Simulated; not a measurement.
# Zn2AuCu, PBE: a self-consistent calculation at fixed positions

Program: an electronic-structure code (development build), plane waves with its own PAW datasets. The cell is disordered. It was generated, and needn't be a real material.

## Input

Lengths are in Å, energies in eV and positions fractional. Keys for the starting density, mixing and convergence are left out.

```yaml
crystal:
  lattice:
    - [4.039652, -0.258923, 0.659095]
    - [-0.023066, 3.537961, -0.06924]
    - [0.128608, -0.360522, 4.524343]
  atoms:
    - { symbol: Zn, position: [0.733896, 0.293978, 0.847152] }
    - { symbol: Zn, position: [0.260523, 0.126707, 0.501469] }
    - { symbol: Au, position: [0.262636, 0.781528, 0.974371] }
    - { symbol: Cu, position: [0.712319, 0.647728, 0.367083] }
kpoints:
  mp_grid: { grid: [5, 5, 4], shift: [0.5, 0.0, 0.0] }
magnetization:
  spin_polarized: false
scf:
  occupations: { method: fermi_dirac }
  lower_state_search: "off"
hamiltonian:
  pseudopotentials: { kind: paw }
  xc: pbe
basis:
  ecutwfc: 420
```

## Result

- Free energy: -26412.4237 eV per cell, -6603.1059 eV per atom (its zero depends on the PAW datasets)
- Energy extrapolated to zero smearing: -26412.4009 eV per cell
- Valence electrons: 62
- k-points at the start of the run: 51
- Spin: not polarised

Electrons near each atom are the smooth valence density's integral over a sphere (radii in Å: Zn 1.40, Au 1.40, Cu 1.40). The spheres may overlap, only waves up to 11 Å⁻¹ are summed, and the values aren't ionic charges.

| Atom | Electrons |
|---|---|
| Zn 1 | 11.36 |
| Zn 2 | 11.39 |
| Au 3 | 17.93 |
| Cu 4 | 18.46 |

Long-wave Fourier components of the smooth valence density, as its integral over the cell times exp(-iG·r), in electrons:

| h k l | d, Å | Re | Im |
|---|---|---|---|
| 0 0 1 | 4.438 | -0.57 | -1.67 |
| 1 0 0 | 4.018 | -6.54 | 1.43 |
| 0 1 0 | 3.516 | -2.80 | 10.1 |
| 1 0 1 | 3.302 | 7.28 | -6.73 |
| 0 1 -1 | 2.881 | -12.3 | -0.34 |
| 1 0 -1 | 2.735 | -3.90 | -8.74 |
| 1 -1 0 | 2.721 | 0.09 | -15.6 |
| 0 1 1 | 2.646 | 13.5 | 8.63 |
| 1 1 0 | 2.577 | 2.79 | -19.5 |
| 1 -1 1 | 2.551 | -28.4 | -9.99 |
| 1 1 1 | 2.285 | 17.1 | 20.9 |
| 0 0 2 | 2.219 | 11.1 | 21.1 |
| 1 1 -1 | 2.176 | 27.3 | -4.56 |
| 1 -1 -1 | 2.142 | -21.8 | 20.3 |

This state isn't known to be the ground state.
